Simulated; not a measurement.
# YbPb2, revPBE: a self-consistent calculation at fixed positions

Program: an electronic-structure code (development build), plane waves with its own PAW datasets. The cell is a known structure type with other elements put in, then strained and with its atoms displaced. It was generated, and needn't be a real material.

## Input

Lengths are in Å, energies in eV and positions fractional. Keys for the starting density, mixing and convergence are left out.

```yaml
crystal:
  lattice:
    - [2.406743, 4.174668, -0.019718]
    - [-2.40979, 4.176427, -0.004005]
    - [-0.012405, -0.010813, 3.882417]
  atoms:
    - { symbol: Yb, position: [0.002304, 0.00984, 0.002459] }
    - { symbol: Pb, position: [0.310759, 0.347858, 0.479701] }
    - { symbol: Pb, position: [0.662517, 0.635412, 0.490116] }
kpoints:
  mp_grid: { grid: [4, 4, 5], shift: [0.5, 0.0, 0.5] }
magnetization:
  spin_polarized: false
scf:
  occupations: { method: fermi_dirac, width: 0.0783 }
  lower_state_search: "off"
hamiltonian:
  pseudopotentials: { kind: paw }
  xc: revpbe
basis:
  ecutwfc: 420
```

## Result

- Free energy: -37637.3197 eV per cell, -12545.7732 eV per atom (its zero depends on the PAW datasets)
- Energy extrapolated to zero smearing: -37637.2831 eV per cell
- Valence electrons: 52
- k-points at the start of the run: 40
- Spin: not polarised

Electrons near each atom are the smooth valence density's integral over a sphere (radii in Å: Yb 1.40, Pb 1.40). The spheres may overlap, only waves up to 11 Å⁻¹ are summed, and the values aren't ionic charges.

| Atom | Electrons |
|---|---|
| Yb 1 | 22.05 |
| Pb 2 | 12.31 |
| Pb 3 | 12.32 |

Long-wave Fourier components of the smooth valence density, as its integral over the cell times exp(-iG·r), in electrons:

| h k l | d, Å | Re | Im |
|---|---|---|---|
| 1 1 0 | 4.176 | 10.9 | -2.63 |
| 0 1 0 | 4.174 | 6.96 | -1.84 |
| 1 0 0 | 4.171 | 10.4 | -1.03 |
| 0 0 1 | 3.882 | -0.01 | -2.07 |
| 1 0 -1 | 2.854 | 22.7 | -0.06 |
| 1 1 -1 | 2.851 | 21.5 | -0.74 |
| 0 1 1 | 2.847 | 24.1 | 0.00 |
| 0 1 -1 | 2.839 | 24.9 | -1.12 |
| 1 1 1 | 2.835 | 22.0 | 0.00 |
| 1 0 1 | 2.830 | 21.6 | 0.57 |
| 1 2 0 | 2.411 | 25.0 | 0.13 |
| 2 1 0 | 2.409 | 25.3 | 1.20 |
| 1 -1 0 | 2.408 | 25.3 | 1.02 |
| 2 2 0 | 2.088 | 6.76 | -3.46 |

This state isn't known to be the ground state.
